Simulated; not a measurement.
# Se2Na2Os2, PBE with spin-orbit coupling: a self-consistent calculation at fixed positions

Program: an electronic-structure code (development build), plane waves with its own PAW datasets. The cell is a known structure type with other elements put in, then strained and with its atoms displaced. It was generated, and needn't be a real material.

## Input

Lengths are in Å, energies in eV and positions fractional. Keys for the starting density, mixing and convergence are left out.

```yaml
crystal:
  lattice:
    - [4.374438, 0.018571, 0.026597]
    - [0.018571, 4.29015, 0.003583]
    - [0.04334, 0.005839, 6.986245]
  atoms:
    - { symbol: Se, position: [0.2628, 0.278718, 0.230566] }
    - { symbol: Se, position: [0.732366, 0.702442, 0.765253] }
    - { symbol: Na, position: [0.741968, 0.285544, 0.986635] }
    - { symbol: Na, position: [0.204575, 0.758436, 0.00076] }
    - { symbol: Os, position: [0.266407, 0.249577, 0.631005], spin: 2, spin_axis: [-0.5963, 0.44336, -0.66923] }
    - { symbol: Os, position: [0.783346, 0.759879, 0.329084], spin: 2, spin_axis: [-0.5963, 0.44336, -0.66923] }
kpoints:
  mp_grid: { grid: [4, 4, 3], shift: [0.0, 0.0, 0.0] }
magnetization:
  noncollinear: true
  spin_orbit: true
scf:
  occupations: { method: fermi_dirac, width: 0.0664 }
hamiltonian:
  pseudopotentials: { kind: paw_fr }
  xc: pbe
basis:
  ecutwfc: 420
```

## Result

- Free energy: -36731.0335 eV per cell, -6121.8389 eV per atom (its zero depends on the PAW datasets)
- Energy extrapolated to zero smearing: -36730.9803 eV per cell
- Valence electrons: 82
- k-points at the start of the run: 48
- Spin: spinor wavefunctions
- Total spin moment of the cell: about (-0.2, -0.1, -0.5) μB

Electrons near each atom are the smooth valence density's integral over a sphere (radii in Å: Se 1.40, Na 1.40, Os 1.40). The spheres may overlap, only waves up to 11 Å⁻¹ are summed, and the values aren't ionic charges. The spin moments are the program's own, under a smooth weight round each atom that overlaps its neighbours', so an atom can show some of a neighbour's spin and they needn't add up to the total.

| Atom | Electrons | Spin moment (x, y, z), μB |
|---|---|---|
| Se 1 | 14.89 | -0.01, 0.00, 0.00 |
| Se 2 | 14.89 | -0.01, 0.00, -0.01 |
| Na 3 | 8.61 | 0.00, 0.00, 0.00 |
| Na 4 | 8.56 | 0.00, 0.00, 0.00 |
| Os 5 | 14.17 | -1.12, -0.18, -0.21 |
| Os 6 | 14.21 | 1.01, 0.10, -0.15 |

Long-wave Fourier components of the smooth valence density, as its integral over the cell times exp(-iG·r), in electrons:

| h k l | d, Å | Re | Im |
|---|---|---|---|
| 0 0 1 | 6.986 | 3.33 | -1.38 |
| 1 0 0 | 4.374 | 0.53 | 0.11 |
| 0 1 0 | 4.290 | -6.68 | -0.15 |
| 1 0 1 | 3.728 | -6.45 | -0.99 |
| 1 0 -1 | 3.687 | 8.66 | 5.44 |
| 0 1 1 | 3.658 | -7.60 | -0.04 |
| 0 1 -1 | 3.653 | 3.30 | 4.16 |
| 0 0 2 | 3.493 | -15.7 | -1.19 |
| 1 1 0 | 3.076 | -25.7 | 2.28 |
| 1 -1 0 | 3.050 | 27.1 | -7.34 |
| 1 1 1 | 2.825 | 28.3 | 0.60 |
| 1 1 -1 | 2.805 | 11.7 | -3.31 |
| 1 -1 1 | 2.803 | -17.0 | -4.55 |
| 1 -1 -1 | 2.787 | -22.1 | -1.01 |

This state isn't known to be the ground state.
